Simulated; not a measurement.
# Li3GdTi2, PBE +U: a self-consistent calculation at fixed positions

Program: an electronic-structure code (development build), plane waves with its own PAW datasets. The cell is a known structure type with other elements put in, at an estimated volume. It was generated, and needn't be a real material.

## Input

Lengths are in Å, energies in eV and positions fractional. Keys for the starting density, mixing and convergence are left out.

```yaml
crystal:
  lattice:
    - [4.20145793, 0.0, 0.0]
    - [-2.10072896, 3.63857329, 0.0]
    - [0.0, 0.0, 6.74154783]
  atoms:
    - { symbol: Li, position: [0.3333, 0.6667, 0.646] }
    - { symbol: Li, position: [0.6667, 0.3333, 0.354] }
    - { symbol: Li, position: [0.0, 0.0, 0.5] }
    - { symbol: Gd, position: [0.0, 0.0, 0.0] }
    - { symbol: Ti, position: [0.3333, 0.6667, 0.25575] }
    - { symbol: Ti, position: [0.6667, 0.3333, 0.74425] }
kpoints:
  mp_grid: { grid: [5, 5, 3], shift: [0.0, 0.0, 0.5] }
magnetization:
  spin_polarized: true
scf:
  occupations: { method: fermi_dirac }
hamiltonian:
  pseudopotentials: { kind: paw }
  xc: pbe
  hubbard:
    projectors: all-electron-ortho-atomic
    sites: [{ species: Gd, l: f, u_eff: 3.18 }]
basis:
  ecutwfc: 420
```

## Result

- Free energy: -14941.4978 eV per cell, -2490.2496 eV per atom (its zero depends on the PAW datasets)
- Energy extrapolated to zero smearing: -14941.3819 eV per cell
- Valence electrons: 51
- k-points at the start of the run: 24
- Spin: collinear
- Total spin moment of the cell: about 10.0 μB

Electrons near each atom are the smooth valence density's integral over a sphere (radii in Å: Li 1.40, Gd 1.40, Ti 1.40). The spheres may overlap, only waves up to 11 Å⁻¹ are summed, and the values aren't ionic charges. The spin moments are the program's own, from other spheres that don't overlap.

| Atom | Electrons | Spin moment, μB |
|---|---|---|
| Li 1 | 3.13 | 0.03 |
| Li 2 | 3.13 | 0.03 |
| Li 3 | 3.01 | -0.01 |
| Gd 4 | 15.89 | 7.39 |
| Ti 5 | 10.77 | 0.75 |
| Ti 6 | 10.77 | 0.75 |

Eigenvalues of the Hubbard occupation matrices (spin up; spin down):

- Gd 4 4f: 1.00 1.00 1.00 1.00 1.00 1.00 1.00; 0.00 0.00 0.00 0.00 0.00 0.00 0.00

Long-wave Fourier components of the smooth valence density, as its integral over the cell times exp(-iG·r), in electrons:

| h k l | d, Å | Re | Im |
|---|---|---|---|
| 0 0 1 | 6.742 | 9.10 | 0.00 |
| 0 1 0 | 3.639 | 3.78 | 0.00 |
| 1 0 0 | 3.639 | 3.78 | 0.00 |
| 1 -1 0 | 3.639 | 3.77 | 0.00 |
| 0 0 2 | 3.371 | -3.37 | 0.00 |
| 0 1 1 | 3.202 | 20.9 | 0.00 |
| 0 1 -1 | 3.202 | -0.04 | 0.00 |
| 1 0 1 | 3.202 | -0.04 | 0.00 |
| 1 0 -1 | 3.202 | 20.9 | 0.00 |
| 1 -1 1 | 3.202 | 20.9 | 0.00 |
| 1 -1 -1 | 3.202 | -0.03 | 0.00 |
| 0 1 2 | 2.473 | 18.7 | 0.00 |
| 0 1 -2 | 2.473 | 14.8 | 0.00 |
| 1 0 2 | 2.473 | 14.8 | 0.00 |

This state isn't known to be the ground state.
